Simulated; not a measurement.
# Rb4Sc4S8, PBE: a self-consistent calculation at fixed positions

Program: an electronic-structure code (development build), plane waves with its own PAW datasets. The cell is strained, with displaced atoms. It was generated, and needn't be a real material.

## Input

Lengths are in Å, energies in eV and positions fractional. Keys for the starting density, mixing and convergence are left out.

```yaml
crystal:
  lattice:
    - [5.822782, 3.451505, -0.234212]
    - [-3.814819, 6.786902, 0.276254]
    - [-0.383858, -2.169416, 7.277454]
  atoms:
    - { symbol: Rb, position: [0.009131, 0.977151, 0.985009] }
    - { symbol: Rb, position: [0.039938, 0.519955, 0.006411] }
    - { symbol: Rb, position: [0.481928, 0.753052, 0.041087] }
    - { symbol: Rb, position: [0.515805, 0.243796, 0.989244] }
    - { symbol: Sc, position: [0.219356, 0.364733, 0.499698] }
    - { symbol: Sc, position: [0.232078, 0.876718, 0.479097] }
    - { symbol: Sc, position: [0.731899, 0.124103, 0.481858] }
    - { symbol: Sc, position: [0.748457, 0.654043, 0.460857] }
    - { symbol: S, position: [0.128469, 0.163881, 0.692404] }
    - { symbol: S, position: [0.140883, 0.656001, 0.691124] }
    - { symbol: S, position: [0.599767, 0.954165, 0.69636] }
    - { symbol: S, position: [0.609264, 0.418486, 0.692206] }
    - { symbol: S, position: [0.412819, 0.615516, 0.353885] }
    - { symbol: S, position: [0.402762, 0.095842, 0.353398] }
    - { symbol: S, position: [0.868705, 0.324952, 0.320672] }
    - { symbol: S, position: [0.898536, 0.814163, 0.306629] }
kpoints:
  mp_grid: { grid: [3, 3, 3], shift: [0.5, 0.0, 0.5] }
magnetization:
  spin_polarized: false
scf:
  occupations: { method: fermi_dirac }
  lower_state_search: "off"
hamiltonian:
  pseudopotentials: { kind: paw }
  xc: pbe
basis:
  ecutwfc: 420
```

## Result

- Free energy: -28852.6853 eV per cell, -1803.2928 eV per atom (its zero depends on the PAW datasets)
- Energy extrapolated to zero smearing: -28852.6850 eV per cell
- Valence electrons: 128
- k-points at the start of the run: 14
- Spin: not polarised

Electrons near each atom are the smooth valence density's integral over a sphere (radii in Å: Rb 1.40, Sc 1.40, S 1.32). The spheres may overlap, only waves up to 11 Å⁻¹ are summed, and the values aren't ionic charges.

| Atom | Electrons |
|---|---|
| Rb 1 | 7.50 |
| Rb 2 | 7.51 |
| Rb 3 | 7.53 |
| Rb 4 | 7.54 |
| Sc 5 | 9.56 |
| Sc 6 | 9.66 |
| Sc 7 | 9.71 |
| Sc 8 | 9.75 |
| S 9 | 5.39 |
| S 10 | 5.37 |
| S 11 | 5.35 |
| S 12 | 5.28 |
| S 13 | 5.54 |
| S 14 | 5.55 |
| S 15 | 5.45 |
| S 16 | 5.59 |

Long-wave Fourier components of the smooth valence density, as its integral over the cell times exp(-iG·r), in electrons:

| h k l | d, Å | Re | Im |
|---|---|---|---|
| 0 1 0 | 7.647 | 2.64 | 2.11 |
| 0 0 1 | 7.279 | -26.4 | -3.76 |
| 1 0 0 | 6.603 | -0.91 | -2.32 |
| 0 1 -1 | 5.857 | -7.23 | 0.94 |
| 1 0 -1 | 5.540 | -3.68 | -1.07 |
| 1 -1 0 | 5.051 | -3.51 | -0.98 |
| 1 1 0 | 4.946 | -0.19 | 3.61 |
| 0 1 1 | 4.834 | 4.09 | 2.18 |
| 1 1 -1 | 4.784 | 7.35 | 1.99 |
| 1 0 1 | 4.426 | 4.83 | -0.50 |
| 1 -1 -1 | 4.239 | -0.74 | -1.12 |
| 1 -1 1 | 4.066 | -1.07 | -0.95 |
| 0 2 0 | 3.824 | -4.99 | -2.69 |
| 0 2 -1 | 3.685 | 4.04 | -4.51 |

This state isn't known to be the ground state.
